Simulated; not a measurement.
# GeO4Ca2, HSE06: a self-consistent calculation at fixed positions

Program: an electronic-structure code (development build), plane waves with its own PAW datasets. The cell is strained, with displaced atoms. It was generated, and needn't be a real material.

## Input

Lengths are in Å, energies in eV and positions fractional. Keys for the starting density, mixing and convergence are left out.

```yaml
crystal:
  lattice:
    - [0.012178, 3.658085, -0.023456]
    - [3.867275, 0.012178, 0.052978]
    - [1.854675, 1.872787, -6.100369]
  atoms:
    - { symbol: Ge, position: [0.011727, 0.979718, 0.99989] }
    - { symbol: O, position: [0.166633, 0.156764, 0.67047] }
    - { symbol: O, position: [0.849244, 0.856045, 0.324292] }
    - { symbol: O, position: [0.029938, 0.505455, 0.99613] }
    - { symbol: O, position: [0.533634, 0.004231, 0.987973] }
    - { symbol: Ca, position: [0.327711, 0.359472, 0.295984] }
    - { symbol: Ca, position: [0.665189, 0.663723, 0.694108] }
kpoints:
  mp_grid: { grid: [4, 3, 2], shift: [0, 0, 0] }
magnetization:
  spin_polarized: false
scf:
  occupations: { method: fermi_dirac }
hamiltonian:
  pseudopotentials: { kind: paw }
  xc: hse06
basis:
  ecutwfc: 420
```

## Result

The hybrid ran on the mesh above. Its free energy and density were then corrected to a 5×5×3 mesh, by adding the change that a PBE run showed between the two meshes.

- Free energy: -10206.9661 eV per cell, -1458.1380 eV per atom (its zero depends on the PAW datasets)
- Valence electrons: 58
- k-points at the start of the run: 14
- Spin: not polarised

Electrons near each atom are the smooth valence density's integral over a sphere (radii in Å: Ge 1.40, O 0.95, Ca 1.40). The spheres may overlap, only waves up to 11 Å⁻¹ are summed, and the values aren't ionic charges.

| Atom | Electrons |
|---|---|
| Ge 1 | 14.36 |
| O 2 | 5.69 |
| O 3 | 5.70 |
| O 4 | 5.81 |
| O 5 | 5.88 |
| Ca 6 | 8.45 |
| Ca 7 | 8.44 |

Long-wave Fourier components of the smooth valence density, as its integral over the cell times exp(-iG·r), in electrons:

| h k l | d, Å | Re | Im |
|---|---|---|---|
| 0 0 1 | 6.113 | 13.2 | 0.35 |
| 0 1 0 | 3.716 | 8.84 | 1.69 |
| 0 1 1 | 3.657 | 7.09 | 1.86 |
| 1 0 1 | 3.517 | 6.53 | -1.51 |
| 1 0 0 | 3.492 | 9.42 | -1.05 |
| 0 0 2 | 3.057 | 4.28 | 0.16 |
| 0 1 -1 | 2.844 | 10.5 | 0.43 |
| 0 1 2 | 2.767 | 10.2 | 1.60 |
| 1 0 2 | 2.740 | 9.75 | -0.04 |
| 1 0 -1 | 2.705 | 10.6 | 0.14 |
| 1 1 1 | 2.666 | 18.9 | 1.21 |
| 1 -1 0 | 2.648 | 18.7 | 0.51 |
| 1 -1 1 | 2.455 | -4.76 | -1.01 |
| 1 1 0 | 2.453 | -6.03 | 2.73 |

This state isn't known to be the ground state.
